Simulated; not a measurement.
# Pd4As4S4, a composed functional: a self-consistent calculation at fixed positions

Program: an electronic-structure code (development build), plane waves with its own PAW datasets. The cell matches entry 9012262 of the Crystallography Open Database, at 0.987 times its volume per atom.

## Input

Lengths are in Å, energies in eV and positions fractional. Keys for the starting density, mixing and convergence are left out.

```yaml
crystal:
  lattice:
    - [5.92565412, 0.0, 0.0]
    - [0.0, 5.92565412, 0.0]
    - [0.0, 0.0, 5.92565412]
  atoms:
    - { symbol: Pd, position: [0.9997, 0.9997, 0.9997] }
    - { symbol: Pd, position: [0.5003, 0.0003, 0.4997] }
    - { symbol: Pd, position: [0.4997, 0.5003, 0.0003] }
    - { symbol: Pd, position: [0.0003, 0.4997, 0.5003] }
    - { symbol: As, position: [0.6129, 0.6129, 0.6129] }
    - { symbol: As, position: [0.8871, 0.3871, 0.1129] }
    - { symbol: As, position: [0.1129, 0.8871, 0.3871] }
    - { symbol: As, position: [0.3871, 0.1129, 0.8871] }
    - { symbol: S, position: [0.3919, 0.3919, 0.3919] }
    - { symbol: S, position: [0.1081, 0.6081, 0.8919] }
    - { symbol: S, position: [0.8919, 0.1081, 0.6081] }
    - { symbol: S, position: [0.6081, 0.8919, 0.1081] }
kpoints:
  mp_grid: { grid: [3, 3, 3], shift: [0.5, 0.5, 0.5] }
magnetization:
  spin_polarized: false
scf:
  occupations: { method: fermi_dirac, width: 0.0701 }
  lower_state_search: "off"
hamiltonian:
  pseudopotentials: { kind: paw }
  xc:
    exchange: { pbe: { weight: 1.0, kappa: 0.525, mu: 0.1679 } }
    correlation: pbe
basis:
  ecutwfc: 420
```

## Result

- Free energy: -50584.4246 eV per cell, -4215.3687 eV per atom (its zero depends on the PAW datasets)
- Energy extrapolated to zero smearing: -50584.3530 eV per cell
- Valence electrons: 156
- k-points at the start of the run: 4
- Spin: not polarised

Electrons near each atom are the smooth valence density's integral over a sphere (radii in Å: Pd 1.40, As 1.40, S 1.32). The spheres may overlap, only waves up to 11 Å⁻¹ are summed, and the values aren't ionic charges.

| Atom | Electrons |
|---|---|
| Pd 1 | 17.50 |
| Pd 2 | 17.50 |
| Pd 3 | 17.50 |
| Pd 4 | 17.50 |
| As 5 | 14.17 |
| As 6 | 14.17 |
| As 7 | 14.17 |
| As 8 | 14.17 |
| S 9 | 5.40 |
| S 10 | 5.40 |
| S 11 | 5.40 |
| S 12 | 5.40 |

Long-wave Fourier components of the smooth valence density, as its integral over the cell times exp(-iG·r), in electrons:

| h k l | d, Å | Re | Im |
|---|---|---|---|
| 0 1 1 | 4.190 | 0.00 | -15.9 |
| 0 1 -1 | 4.190 | 0.00 | -15.9 |
| 1 0 1 | 4.190 | 0.00 | -15.9 |
| 1 0 -1 | 4.190 | 0.00 | 15.9 |
| 1 1 0 | 4.190 | 0.00 | -15.9 |
| 1 -1 0 | 4.190 | 0.00 | -15.9 |
| 1 1 1 | 3.421 | 26.3 | -8.86 |
| 1 1 -1 | 3.421 | 26.3 | 8.86 |
| 1 -1 1 | 3.421 | 26.3 | 8.86 |
| 1 -1 -1 | 3.421 | 26.3 | -8.86 |
| 0 0 2 | 2.963 | 54.1 | 0.00 |
| 0 2 0 | 2.963 | 54.1 | 0.00 |
| 2 0 0 | 2.963 | 54.1 | 0.00 |
| 0 1 2 | 2.650 | 0.00 | 21.3 |

This state isn't known to be the ground state.
